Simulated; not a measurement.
# Fe2B2Tm, r2SCAN +U: a self-consistent calculation at fixed positions

Program: an electronic-structure code (development build), plane waves with its own PAW datasets. The cell matches entry 1510692 of the Crystallography Open Database, at 1.019 times its volume per atom.

## Input

Lengths are in Å, energies in eV and positions fractional. Keys for the starting density, mixing and convergence are left out.

```yaml
crystal:
  lattice:
    - [-1.76470169, 1.76470169, 4.70083923]
    - [1.76470169, -1.76470169, 4.70083923]
    - [1.76470169, 1.76470169, -4.70083923]
  atoms:
    - { symbol: Fe, position: [0.75, 0.25, 0.5], spin: 4.0 }
    - { symbol: Fe, position: [0.25, 0.75, 0.5], spin: 4.0 }
    - { symbol: B, position: [0.375, 0.375, 0.0], spin: 0.0 }
    - { symbol: B, position: [0.625, 0.625, 0.0], spin: 0.0 }
    - { symbol: Tm, position: [0.0, 0.0, 0.0], spin: -2.0 }
kpoints:
  mp_grid: { grid: [5, 5, 7], shift: [0.0, 0.0, 0.0] }
magnetization:
  spin_polarized: true
scf:
  occupations: { method: fermi_dirac }
hamiltonian:
  pseudopotentials: { kind: paw }
  xc: r2scan
  hubbard:
    projectors: all-electron-ortho-atomic
    sites:
      - { species: Fe, l: d, u_eff: 3.24 }
      - { species: Tm, l: f, u_eff: 5.49 }
basis:
  ecutwfc: 500
```

## Result

- Free energy: -22203.9922 eV per cell, -4440.7984 eV per atom (its zero depends on the PAW datasets)
- Energy extrapolated to zero smearing: -22203.9538 eV per cell
- Valence electrons: 61
- k-points at the start of the run: 88 (the crystal's symmetry wasn't imposed)
- Spin: collinear
- Total spin moment of the cell: about 2.6 μB

Electrons near each atom are the smooth valence density's integral over a sphere (radii in Å: Fe 1.40, B 1.15, Tm 1.40). The spheres may overlap, only waves up to 11 Å⁻¹ are summed, and the values aren't ionic charges. The spin moments are the program's own, from other spheres that don't overlap.

| Atom | Electrons | Spin moment, μB |
|---|---|---|
| Fe 1 | 16.27 | 2.55 |
| Fe 2 | 16.27 | 2.55 |
| B 3 | 2.94 | -0.20 |
| B 4 | 2.94 | -0.20 |
| Tm 5 | 20.85 | -2.09 |

Long-wave Fourier components of the smooth valence density, as its integral over the cell times exp(-iG·r), in electrons:

| h k l | d, Å | Re | Im |
|---|---|---|---|
| 1 1 -1 | 4.701 | -8.44 | 0.00 |
| 0 1 0 | 3.304 | 14.2 | 0.00 |
| 0 1 -1 | 3.304 | 14.2 | 0.00 |
| 1 0 0 | 3.304 | 14.2 | 0.00 |
| 1 0 -1 | 3.304 | 14.2 | 0.00 |
| 0 0 1 | 2.496 | -4.55 | 0.00 |
| 1 -1 0 | 2.496 | -4.57 | 0.00 |
| 2 2 -2 | 2.350 | 30.7 | 0.00 |
| 1 2 -2 | 2.343 | 14.3 | 0.00 |
| 1 2 -1 | 2.343 | 14.3 | 0.00 |
| 2 1 -2 | 2.343 | 14.4 | 0.00 |
| 2 1 -1 | 2.343 | 14.3 | 0.00 |
| 0 2 -1 | 2.204 | 30.7 | 0.00 |
| 1 1 0 | 2.204 | 30.8 | 0.00 |

This state isn't known to be the ground state. An open f shell has many self-consistent states, and a run often ends in a higher one.
